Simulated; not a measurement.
# Ag10Eu2, PBE: a self-consistent calculation at fixed positions

Program: an electronic-structure code (development build), plane waves with its own PAW datasets. The cell matches entry 2105375 of the Crystallography Open Database, at 0.981 times its volume per atom.

## Input

Lengths are in Å, energies in eV and positions fractional. Keys for the starting density, mixing and convergence are left out.

```yaml
crystal:
  lattice:
    - [2.79236613, 4.83652063, 0.0]
    - [8.37709839, -4.83652063, 0.0]
    - [0.0, 0.0, 4.61467556]
  atoms:
    - { symbol: Ag, position: [0.0, 0.3333, 0.0] }
    - { symbol: Ag, position: [0.5, 0.8333, 0.0] }
    - { symbol: Ag, position: [0.49995, 0.16665, 0.0] }
    - { symbol: Ag, position: [0.99995, 0.66665, 0.0] }
    - { symbol: Ag, position: [0.25, 0.25, 0.5] }
    - { symbol: Ag, position: [0.75, 0.75, 0.5] }
    - { symbol: Ag, position: [0.0, 0.5, 0.5] }
    - { symbol: Ag, position: [0.5, 0.0, 0.5] }
    - { symbol: Ag, position: [0.25, 0.75, 0.5] }
    - { symbol: Ag, position: [0.75, 0.25, 0.5] }
    - { symbol: Eu, position: [0.0, 0.0, 0.0] }
    - { symbol: Eu, position: [0.5, 0.5, 0.0] }
kpoints:
  mp_grid: { grid: [3, 2, 4], shift: [0.5, 0.0, 0.5] }
magnetization:
  spin_polarized: true
scf:
  occupations: { method: fermi_dirac, width: 0.0626 }
hamiltonian:
  pseudopotentials: { kind: paw }
  xc: pbe
basis:
  ecutwfc: 420
```

## Result

- Free energy: -93440.6508 eV per cell, -7786.7209 eV per atom (its zero depends on the PAW datasets)
- Energy extrapolated to zero smearing: -93440.5949 eV per cell
- Valence electrons: 224
- k-points at the start of the run: 8
- Spin: collinear

Electrons near each atom are the smooth valence density's integral over a sphere (radii in Å: Ag 1.40, Eu 1.40). The spheres may overlap, only waves up to 11 Å⁻¹ are summed, and the values aren't ionic charges. The spin moments are the program's own, from other spheres that don't overlap.

| Atom | Electrons | Spin moment, μB |
|---|---|---|
| Ag 1 | 18.13 | 0.01 |
| Ag 2 | 18.13 | 0.01 |
| Ag 3 | 18.13 | 0.01 |
| Ag 4 | 18.13 | 0.01 |
| Ag 5 | 18.15 | 0.01 |
| Ag 6 | 18.15 | 0.01 |
| Ag 7 | 18.14 | 0.01 |
| Ag 8 | 18.14 | 0.01 |
| Ag 9 | 18.15 | 0.01 |
| Ag 10 | 18.15 | 0.01 |
| Eu 11 | 14.73 | 6.81 |
| Eu 12 | 14.73 | 6.81 |

Long-wave Fourier components of the smooth valence density, as its integral over the cell times exp(-iG·r), in electrons:

| h k l | d, Å | Re | Im |
|---|---|---|---|
| 1 -1 0 | 4.837 | -37.9 | 0.00 |
| 0 2 0 | 4.837 | -38.0 | -0.01 |
| 1 1 0 | 4.837 | -38.0 | -0.01 |
| 0 0 1 | 4.615 | -5.84 | 0.00 |
| 1 -1 1 | 3.339 | 21.2 | 0.00 |
| 1 -1 -1 | 3.339 | 21.2 | 0.00 |
| 0 2 1 | 3.339 | 21.2 | -0.01 |
| 0 2 -1 | 3.339 | 21.2 | -0.01 |
| 1 1 1 | 3.339 | 21.2 | -0.01 |
| 1 1 -1 | 3.339 | 21.2 | -0.01 |
| 1 -3 0 | 2.792 | 42.0 | -0.01 |
| 2 0 0 | 2.792 | 42.0 | 0.01 |
| 1 3 0 | 2.792 | 42.0 | 0.03 |
| 2 -2 0 | 2.418 | 57.4 | 0.00 |

This state isn't known to be the ground state.
